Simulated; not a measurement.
# URh3, PBE: a self-consistent calculation at fixed positions

Program: an electronic-structure code (development build), plane waves with its own PAW datasets. The cell matches entry 1539432 of the Crystallography Open Database, at 1.041 times its volume per atom.

## Input

Lengths are in Å, energies in eV and positions fractional. Keys for the starting density, mixing and convergence are left out.

```yaml
crystal:
  lattice:
    - [4.03415689, 0.0, 0.0]
    - [0.0, 4.03415689, 0.0]
    - [0.0, 0.0, 4.03415689]
  atoms:
    - { symbol: U, position: [0.0, 0.0, 0.0] }
    - { symbol: Rh, position: [0.0, 0.5, 0.5] }
    - { symbol: Rh, position: [0.5, 0.0, 0.5] }
    - { symbol: Rh, position: [0.5, 0.5, 0.0] }
kpoints:
  mp_grid: { grid: [5, 5, 5], shift: [0.0, 0.0, 0.0] }
magnetization:
  spin_polarized: true
scf:
  occupations: { method: fermi_dirac, width: 0.0404 }
hamiltonian:
  pseudopotentials: { kind: paw }
  xc: pbe
basis:
  ecutwfc: 420
```

## Result

- Free energy: -33301.8305 eV per cell, -8325.4576 eV per atom (its zero depends on the PAW datasets)
- Energy extrapolated to zero smearing: -33301.8159 eV per cell
- Valence electrons: 65
- k-points at the start of the run: 10
- Spin: collinear, with every site's spin moment under 0.01 μB

Electrons near each atom are the smooth valence density's integral over a sphere (radii in Å: U 1.40, Rh 1.40). The spheres may overlap, only waves up to 11 Å⁻¹ are summed, and the values aren't ionic charges.

| Atom | Electrons |
|---|---|
| U 1 | 11.09 |
| Rh 2 | 16.38 |
| Rh 3 | 16.38 |
| Rh 4 | 16.38 |

Long-wave Fourier components of the smooth valence density, as the integral over the cell of the density times exp(-iG·r), in electrons:

| h k l | d, Å | Re | Im |
|---|---|---|---|
| 0 0 1 | 4.034 | -4.96 | 0.00 |
| 0 1 0 | 4.034 | -4.96 | 0.00 |
| 1 0 0 | 4.034 | -4.96 | 0.00 |
| 0 1 1 | 2.853 | -5.33 | 0.00 |
| 0 1 -1 | 2.853 | -5.33 | 0.00 |
| 1 0 1 | 2.853 | -5.33 | 0.00 |
| 1 0 -1 | 2.853 | -5.33 | 0.00 |
| 1 1 0 | 2.853 | -5.33 | 0.00 |
| 1 -1 0 | 2.853 | -5.33 | 0.00 |
| 1 1 1 | 2.329 | 27.7 | 0.00 |
| 1 1 -1 | 2.329 | 27.7 | 0.00 |
| 1 -1 1 | 2.329 | 27.7 | 0.00 |
| 1 -1 -1 | 2.329 | 27.7 | 0.00 |
| 0 0 2 | 2.017 | 22.2 | 0.00 |

This state isn't known to be the ground state. An open f shell has many self-consistent states, and a run often ends in a higher one.
